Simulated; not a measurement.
# As2Mn2Yb, a composed functional: a self-consistent calculation at fixed positions

Program: an electronic-structure code (development build), plane waves with its own PAW datasets. The cell matches entry 1525186 of the Crystallography Open Database, at 1.044 times its volume per atom.

## Input

Lengths are in Å, energies in eV and positions fractional. Keys for the starting density, mixing and convergence are left out.

```yaml
crystal:
  lattice:
    - [2.143676, 3.712953, 0.0]
    - [-2.143676, 3.712953, 0.0]
    - [0.0, 0.0, 7.065102]
  atoms:
    - { symbol: As, position: [0.3333, 0.3334, 0.26] }
    - { symbol: As, position: [0.6667, 0.6666, 0.74] }
    - { symbol: Mn, position: [0.3333, 0.3334, 0.62], spin: 4.5 }
    - { symbol: Mn, position: [0.6667, 0.6666, 0.38], spin: 4.5 }
    - { symbol: Yb, position: [0.0, 0.0, 0.0], spin: 1.0 }
kpoints:
  mp_grid: { grid: [5, 5, 3], shift: [0, 0, 0] }
magnetization:
  spin_polarized: true
scf:
  occupations: { method: fermi_dirac }
hamiltonian:
  pseudopotentials: { kind: paw }
  xc: { exchange: pbe, correlation: pbe, exx: { coeff: 0.37 } }
basis:
  ecutwfc: 420
```

## Result

- Free energy: -31307.6540 eV per cell, -6261.5308 eV per atom (its zero depends on the PAW datasets)
- Energy extrapolated to zero smearing: -31307.6540 eV per cell
- Valence electrons: 84
- k-points at the start of the run: 24
- Spin: collinear
- Total spin moment of the cell: about 0.0 μB

Electrons near each atom are the smooth valence density's integral over a sphere (radii in Å: As 1.40, Mn 1.40, Yb 1.40). The spheres may overlap, only waves up to 11 Å⁻¹ are summed, and the values aren't ionic charges. The spin moments are the program's own, from other spheres that don't overlap.

| Atom | Electrons | Spin moment, μB |
|---|---|---|
| As 1 | 14.33 | -0.01 |
| As 2 | 14.33 | 0.01 |
| Mn 3 | 14.04 | -4.38 |
| Mn 4 | 14.04 | 4.38 |
| Yb 5 | 22.07 | 0.00 |

Long-wave Fourier components of the smooth valence density, as its integral over the cell times exp(-iG·r), in electrons:

| h k l | d, Å | Re | Im |
|---|---|---|---|
| 0 0 1 | 7.065 | 0.16 | 0.00 |
| 0 1 0 | 3.713 | -4.59 | 0.00 |
| 1 1 0 | 3.713 | -4.56 | 0.00 |
| 1 0 0 | 3.713 | -4.56 | 0.00 |
| 0 0 2 | 3.533 | -2.76 | 0.00 |
| 0 1 1 | 3.287 | 20.3 | 0.00 |
| 0 1 -1 | 3.287 | 31.7 | 0.00 |
| 1 1 1 | 3.287 | 31.7 | 0.00 |
| 1 1 -1 | 3.287 | 20.2 | 0.00 |
| 1 0 1 | 3.287 | 20.2 | 0.00 |
| 1 0 -1 | 3.287 | 31.7 | 0.00 |
| 0 1 2 | 2.559 | 9.18 | 0.00 |
| 0 1 -2 | 2.559 | 37.4 | 0.00 |
| 1 1 2 | 2.559 | 37.4 | 0.00 |

This state isn't known to be the ground state.
